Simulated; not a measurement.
# O8RbCr4, PBE +U: a self-consistent calculation at fixed positions

Program: an electronic-structure code (development build), plane waves with its own PAW datasets. The cell matches entry 1525024 of the Crystallography Open Database, at 1.000 times its volume per atom.

## Input

Lengths are in Å, energies in eV and positions fractional. Keys for the starting density, mixing and convergence are left out.

```yaml
crystal:
  lattice:
    - [6.99033695, 1.4749656, 0.0]
    - [6.99033695, -1.4749656, 0.0]
    - [6.94574799, 0.0, -6.94574799]
  atoms:
    - { symbol: O, position: [0.162, 0.162, 0.377] }
    - { symbol: O, position: [0.838, 0.838, 0.623] }
    - { symbol: O, position: [0.153, 0.153, 0.642] }
    - { symbol: O, position: [0.847, 0.847, 0.358] }
    - { symbol: Rb, position: [0.5, 0.5, 0.0] }
    - { symbol: O, position: [0.54, 0.54, 0.299] }
    - { symbol: O, position: [0.46, 0.46, 0.701] }
    - { symbol: Cr, position: [0.163, 0.163, 0.184], spin: 3.0 }
    - { symbol: Cr, position: [0.837, 0.837, 0.816], spin: 3.0 }
    - { symbol: O, position: [0.205, 0.205, 0.949] }
    - { symbol: O, position: [0.795, 0.795, 0.051] }
    - { symbol: Cr, position: [0.347, 0.347, 0.489], spin: -3.0 }
    - { symbol: Cr, position: [0.653, 0.653, 0.511], spin: -3.0 }
kpoints:
  mp_grid: { grid: [6, 6, 3], shift: [0.0, 0.0, 0.5] }
magnetization:
  spin_polarized: true
scf:
  occupations: { method: fermi_dirac }
hamiltonian:
  pseudopotentials: { kind: paw }
  xc: pbe
  hubbard:
    projectors: all-electron-ortho-atomic
    sites: [{ species: Cr, l: d, u_eff: 3.48 }]
basis:
  ecutwfc: 420
```

## Result

- Free energy: -21312.6761 eV per cell, -1639.4366 eV per atom (its zero depends on the PAW datasets)
- Energy extrapolated to zero smearing: -21312.6319 eV per cell
- Valence electrons: 113
- k-points at the start of the run: 34
- Spin: collinear
- Total spin moment of the cell: about -9.0 μB

Electrons near each atom are the smooth valence density's integral over a sphere (radii in Å: O 0.95, Rb 1.40, Cr 1.40). The spheres may overlap, only waves up to 11 Å⁻¹ are summed, and the values aren't ionic charges. The spin moments are the program's own, from other spheres that don't overlap.

| Atom | Electrons | Spin moment, μB |
|---|---|---|
| O 1 | 5.74 | 0.24 |
| O 2 | 5.74 | 0.24 |
| O 3 | 5.74 | 0.09 |
| O 4 | 5.74 | 0.09 |
| Rb 5 | 7.53 | 0.00 |
| O 6 | 5.74 | 0.24 |
| O 7 | 5.74 | 0.24 |
| Cr 8 | 14.52 | -2.06 |
| Cr 9 | 14.52 | -2.06 |
| O 10 | 5.74 | 0.09 |
| O 11 | 5.74 | 0.09 |
| Cr 12 | 14.45 | -2.12 |
| Cr 13 | 14.45 | -2.12 |

Long-wave Fourier components of the smooth valence density, as the integral over the cell of the density times exp(-iG·r), in electrons:

| h k l | d, Å | Re | Im |
|---|---|---|---|
| 1 1 1 | 6.990 | -15.5 | 0.00 |
| 0 0 1 | 6.946 | -15.5 | 0.00 |
| 1 1 0 | 4.943 | -20.5 | 0.00 |
| 1 1 2 | 4.911 | -20.7 | 0.00 |
| 2 2 2 | 3.495 | 9.91 | 0.00 |
| 0 0 2 | 3.473 | 9.35 | 0.00 |
| 2 2 1 | 3.130 | 28.7 | 0.00 |
| 1 1 -1 | 3.118 | 18.2 | 0.00 |
| 2 2 3 | 3.114 | 17.9 | 0.00 |
| 1 1 3 | 3.102 | 28.7 | 0.00 |
| 0 1 0 | 2.827 | -1.20 | 0.00 |
| 1 0 0 | 2.827 | -1.20 | 0.00 |
| 0 1 1 | 2.825 | -1.29 | 0.00 |
| 1 0 1 | 2.825 | -1.29 | 0.00 |

This state isn't known to be the ground state.
